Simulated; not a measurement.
# Gd4Ga4Co4, r2SCAN: a self-consistent calculation at fixed positions

Program: an electronic-structure code (development build), plane waves with its own PAW datasets. The cell is disordered. It was generated, and needn't be a real material.

## Input

Lengths are in Å, energies in eV and positions fractional. Keys for the starting density, mixing and convergence are left out.

```yaml
crystal:
  lattice:
    - [6.037106, 0.475794, -0.642961]
    - [0.062243, 5.919677, -0.112045]
    - [-0.313334, 0.242305, 6.909126]
  atoms:
    - { symbol: Gd, position: [0.636787, 0.234023, 0.36888] }
    - { symbol: Gd, position: [0.67613, 0.023968, 0.813146] }
    - { symbol: Gd, position: [0.249482, 0.963324, 0.113942] }
    - { symbol: Gd, position: [0.761535, 0.723802, 0.22064] }
    - { symbol: Ga, position: [0.011282, 0.576939, 0.584102] }
    - { symbol: Ga, position: [0.248792, 0.863351, 0.711757] }
    - { symbol: Ga, position: [0.070697, 0.231799, 0.776883] }
    - { symbol: Ga, position: [0.327386, 0.634902, 0.425923] }
    - { symbol: Co, position: [0.198476, 0.199878, 0.463986] }
    - { symbol: Co, position: [0.645028, 0.568034, 0.683146] }
    - { symbol: Co, position: [0.036558, 0.592399, 0.934602] }
    - { symbol: Co, position: [0.412324, 0.406074, 0.935342] }
kpoints:
  mp_grid: { grid: [3, 3, 3], shift: [0.5, 0.0, 0.0] }
magnetization:
  spin_polarized: false
scf:
  occupations: { method: fermi_dirac }
  lower_state_search: standard
hamiltonian:
  pseudopotentials: { kind: paw }
  xc: r2scan
basis:
  ecutwfc: 500
```

## Result

- Free energy: -73035.5097 eV per cell, -6086.2925 eV per atom (its zero depends on the PAW datasets)
- Energy extrapolated to zero smearing: -73035.1614 eV per cell
- Valence electrons: 192
- k-points at the start of the run: 14
- Spin: not polarised

Electrons near each atom are the smooth valence density's integral over a sphere (radii in Å: Gd 1.40, Ga 1.40, Co 1.39). The spheres may overlap, only waves up to 11 Å⁻¹ are summed, and the values aren't ionic charges.

| Atom | Electrons |
|---|---|
| Gd 1 | 15.90 |
| Gd 2 | 15.90 |
| Gd 3 | 15.95 |
| Gd 4 | 15.92 |
| Ga 5 | 12.49 |
| Ga 6 | 12.32 |
| Ga 7 | 12.45 |
| Ga 8 | 12.22 |
| Co 9 | 16.50 |
| Co 10 | 16.52 |
| Co 11 | 16.59 |
| Co 12 | 16.39 |

Long-wave Fourier components of the smooth valence density, as its integral over the cell times exp(-iG·r), in electrons:

| h k l | d, Å | Re | Im |
|---|---|---|---|
| 0 0 1 | 6.842 | -4.35 | 24.8 |
| 1 0 0 | 5.997 | -1.57 | -17.0 |
| 0 1 0 | 5.894 | -15.7 | 3.93 |
| 1 0 -1 | 4.886 | -1.01 | -9.63 |
| 0 1 1 | 4.532 | 8.01 | -2.63 |
| 1 1 0 | 4.416 | -11.6 | 0.16 |
| 0 1 -1 | 4.402 | 3.44 | 20.4 |
| 1 0 1 | 4.208 | 3.81 | 8.37 |
| 1 -1 0 | 4.019 | 3.91 | -17.1 |
| 1 1 -1 | 3.869 | -7.49 | 17.3 |
| 1 -1 -1 | 3.663 | 12.8 | 0.59 |
| 1 1 1 | 3.570 | -2.22 | 16.6 |
| 0 0 2 | 3.421 | -3.87 | 17.8 |
| 1 -1 1 | 3.296 | -11.4 | -10.1 |

This state isn't known to be the ground state.
